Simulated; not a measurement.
# Pd4S6Ge2, PBE: a self-consistent calculation at fixed positions

Program: an electronic-structure code (development build), plane waves with its own PAW datasets. The cell is a known structure type with other elements put in, then strained and with its atoms displaced. It was generated, and needn't be a real material.

## Input

Lengths are in Å, energies in eV and positions fractional. Keys for the starting density, mixing and convergence are left out.

```yaml
crystal:
  lattice:
    - [5.52714, 3.318417, -0.000231]
    - [5.526966, -3.318128, 6.0e-06]
    - [0.000121, 0.000212, -5.94753]
  atoms:
    - { symbol: Pd, position: [0.993885, 0.321282, 0.031729] }
    - { symbol: Pd, position: [0.97849, 0.702434, 0.513336] }
    - { symbol: Pd, position: [0.697489, 0.011692, 0.02881] }
    - { symbol: Pd, position: [0.31082, 0.982582, 0.521536] }
    - { symbol: S, position: [0.320151, 0.667788, 0.676942] }
    - { symbol: S, position: [0.685165, 0.328831, 0.173126] }
    - { symbol: S, position: [0.961128, 0.329655, 0.588762] }
    - { symbol: S, position: [0.045396, 0.667452, 0.065392] }
    - { symbol: S, position: [0.654184, 0.039371, 0.598229] }
    - { symbol: S, position: [0.34148, 0.950067, 0.101166] }
    - { symbol: Ge, position: [0.426148, 0.594403, 0.06849] }
    - { symbol: Ge, position: [0.587835, 0.412818, 0.541515] }
kpoints:
  mp_grid: { grid: [3, 3, 3], shift: [0.5, 0.5, 0.5] }
magnetization:
  spin_polarized: false
scf:
  occupations: { method: fermi_dirac }
  lower_state_search: "off"
hamiltonian:
  pseudopotentials: { kind: paw }
  xc: pbe
basis:
  ecutwfc: 420
```

## Result

- Free energy: -41889.8658 eV per cell, -3490.8222 eV per atom (its zero depends on the PAW datasets)
- Energy extrapolated to zero smearing: -41889.7053 eV per cell
- Valence electrons: 136
- k-points at the start of the run: 14
- Spin: not polarised

Electrons near each atom are the smooth valence density's integral over a sphere (radii in Å: Pd 1.40, S 1.32, Ge 1.40). The spheres may overlap, only waves up to 11 Å⁻¹ are summed, and the values aren't ionic charges.

| Atom | Electrons |
|---|---|
| Pd 1 | 17.46 |
| Pd 2 | 17.35 |
| Pd 3 | 17.46 |
| Pd 4 | 17.46 |
| S 5 | 6.03 |
| S 6 | 6.37 |
| S 7 | 5.44 |
| S 8 | 5.46 |
| S 9 | 5.50 |
| S 10 | 5.53 |
| Ge 11 | 14.02 |
| Ge 12 | 13.85 |

Long-wave Fourier components of the smooth valence density, as its integral over the cell times exp(-iG·r), in electrons:

| h k l | d, Å | Re | Im |
|---|---|---|---|
| 0 0 1 | 5.947 | -0.70 | -3.90 |
| 1 0 0 | 5.690 | -0.95 | 3.77 |
| 0 1 0 | 5.690 | -0.74 | 2.12 |
| 1 1 0 | 5.527 | 7.41 | -1.88 |
| 1 0 1 | 4.112 | 3.10 | 11.3 |
| 0 1 -1 | 4.111 | 0.11 | -13.9 |
| 1 0 -1 | 4.111 | -1.03 | 10.2 |
| 0 1 1 | 4.111 | -2.90 | -11.2 |
| 1 1 1 | 4.049 | -0.99 | -0.73 |
| 1 1 -1 | 4.049 | 1.62 | 1.82 |
| 1 -1 0 | 3.318 | -21.7 | -0.72 |
| 2 1 0 | 3.221 | -54.3 | 1.38 |
| 1 2 0 | 3.221 | -44.9 | 2.43 |
| 0 0 2 | 2.974 | 59.8 | -38.8 |

This state isn't known to be the ground state.
